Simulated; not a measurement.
# Ga2Na2Te4K4, a composed functional: a self-consistent calculation at fixed positions

Program: an electronic-structure code (development build), plane waves with its own PAW datasets. The cell is a known structure type with other elements put in, at an estimated volume. It was generated, and needn't be a real material.

## Input

Lengths are in Å, energies in eV and positions fractional. Keys for the starting density, mixing and convergence are left out.

```yaml
crystal:
  lattice:
    - [0.0, 0.0, 6.989207]
    - [7.158791, 0.0, 0.0]
    - [3.579395, 7.872586, -3.494603]
  atoms:
    - { symbol: Ga, position: [0.75, 0.5, 0.0] }
    - { symbol: Ga, position: [0.25, 0.5, 0.0] }
    - { symbol: Na, position: [0.25, 0.0, 0.0] }
    - { symbol: Na, position: [0.75, 0.0, 0.0] }
    - { symbol: Te, position: [0.59463, 0.60684, 0.18926] }
    - { symbol: Te, position: [0.40537, 0.39316, 0.81074] }
    - { symbol: Te, position: [0.90537, 0.7961, 0.81074] }
    - { symbol: Te, position: [0.09463, 0.2039, 0.18926] }
    - { symbol: K, position: [0.82584, 0.41583, 0.65168] }
    - { symbol: K, position: [0.17416, 0.58417, 0.34832] }
    - { symbol: K, position: [0.67416, 0.06751, 0.34832] }
    - { symbol: K, position: [0.32584, 0.93249, 0.65168] }
kpoints:
  mp_grid: { grid: [3, 3, 3], shift: [0.0, 0.0, 0.5] }
magnetization:
  spin_polarized: false
scf:
  occupations: { method: methfessel_paxton, width: 0.048 }
  lower_state_search: "off"
hamiltonian:
  pseudopotentials: { kind: paw }
  xc:
    exchange: { pbe: { weight: 1.0, kappa: 0.698, mu: 0.142 } }
    correlation: pbesol
basis:
  ecutwfc: 420
```

## Result

- Free energy: -44219.4091 eV per cell, -3684.9508 eV per atom (its zero depends on the PAW datasets)
- Energy extrapolated to zero smearing: -44219.4091 eV per cell
- Valence electrons: 144
- k-points at the start of the run: 8
- Spin: not polarised

Electrons near each atom are the smooth valence density's integral over a sphere (radii in Å: Ga 1.40, Na 1.40, Te 1.40, K 1.40). The spheres may overlap, only waves up to 11 Å⁻¹ are summed, and the values aren't ionic charges.

| Atom | Electrons |
|---|---|
| Ga 1 | 12.07 |
| Ga 2 | 12.07 |
| Na 3 | 8.29 |
| Na 4 | 8.29 |
| Te 5 | 14.19 |
| Te 6 | 14.19 |
| Te 7 | 14.19 |
| Te 8 | 14.19 |
| K 9 | 7.81 |
| K 10 | 7.81 |
| K 11 | 7.81 |
| K 12 | 7.81 |

Long-wave Fourier components of the smooth valence density, as its integral over the cell times exp(-iG·r), in electrons:

| h k l | d, Å | Re | Im |
|---|---|---|---|
| 0 0 1 | 7.873 | 44.6 | 0.00 |
| 0 1 0 | 6.517 | -20.6 | 0.00 |
| 0 1 1 | 6.517 | -20.6 | 0.00 |
| 0 1 -1 | 4.233 | -4.52 | 0.00 |
| 0 1 2 | 4.233 | -4.52 | 0.00 |
| 1 1 1 | 4.221 | -21.8 | 0.00 |
| 1 1 -1 | 4.221 | 21.8 | 0.00 |
| 1 -1 0 | 4.221 | 21.8 | 0.00 |
| 1 -1 -2 | 4.221 | -21.8 | 0.00 |
| 0 0 2 | 3.936 | -6.44 | 0.00 |
| 0 2 1 | 3.579 | -24.6 | 0.00 |
| 2 0 -1 | 3.495 | 31.5 | 0.00 |
| 0 2 0 | 3.258 | 32.8 | 0.00 |
| 0 2 2 | 3.258 | 32.8 | 0.00 |

This state isn't known to be the ground state.
